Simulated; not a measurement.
# Tl2, r2SCAN: a self-consistent calculation at fixed positions

Program: an electronic-structure code (development build), plane waves with its own PAW datasets. The cell is a known structure type with other elements put in, then strained and with its atoms displaced. It was generated, and needn't be a real material.

## Input

Lengths are in Å, energies in eV and positions fractional. Keys for the starting density, mixing and convergence are left out.

```yaml
crystal:
  lattice:
    - [2.130924, 3.846384, -0.212822]
    - [-2.36209, 3.979848, -0.066834]
    - [-0.167326, -0.185059, 4.997487]
  atoms:
    - { symbol: Tl, position: [0.295203, 0.44076, 0.26777] }
    - { symbol: Tl, position: [0.710127, 0.60437, 0.763086] }
kpoints:
  mp_grid: { grid: [5, 5, 4], shift: [0.0, 0.5, 0.0] }
magnetization:
  spin_polarized: false
scf:
  occupations: { method: fermi_dirac }
  lower_state_search: "off"
hamiltonian:
  pseudopotentials: { kind: paw }
  xc: r2scan
basis:
  ecutwfc: 500
```

## Result

- Free energy: -22916.6283 eV per cell, -11458.3142 eV per atom (its zero depends on the PAW datasets)
- Energy extrapolated to zero smearing: -22916.6064 eV per cell
- Valence electrons: 26
- k-points at the start of the run: 51
- Spin: not polarised

Electrons near each atom are the smooth valence density's integral over a sphere (radii in Å: Tl 1.40). The spheres may overlap, only waves up to 11 Å⁻¹ are summed, and the values aren't ionic charges.

| Atom | Electrons |
|---|---|
| Tl 1 | 11.18 |
| Tl 2 | 11.18 |

Long-wave Fourier components of the smooth valence density, as its integral over the cell times exp(-iG·r), in electrons:

| h k l | d, Å | Re | Im |
|---|---|---|---|
| 0 0 1 | 4.979 | -0.29 | 0.03 |
| 0 1 0 | 3.994 | -15.3 | 2.18 |
| 1 1 0 | 3.900 | -4.19 | 0.67 |
| 1 0 0 | 3.783 | -4.49 | 0.08 |
| 1 1 -1 | 3.189 | -14.2 | 0.87 |
| 1 0 -1 | 3.160 | 14.1 | 1.13 |
| 0 1 1 | 3.151 | -6.76 | 1.64 |
| 0 1 -1 | 3.081 | 7.15 | -0.32 |
| 1 1 1 | 2.963 | 12.8 | -3.33 |
| 1 0 1 | 2.883 | -12.5 | 1.43 |
| 0 0 2 | 2.490 | -10.7 | 2.10 |
| 1 2 0 | 2.312 | 6.55 | -2.03 |
| 1 -1 0 | 2.240 | 6.61 | 0.83 |
| 2 1 0 | 2.189 | 8.88 | -1.57 |

This state isn't known to be the ground state.
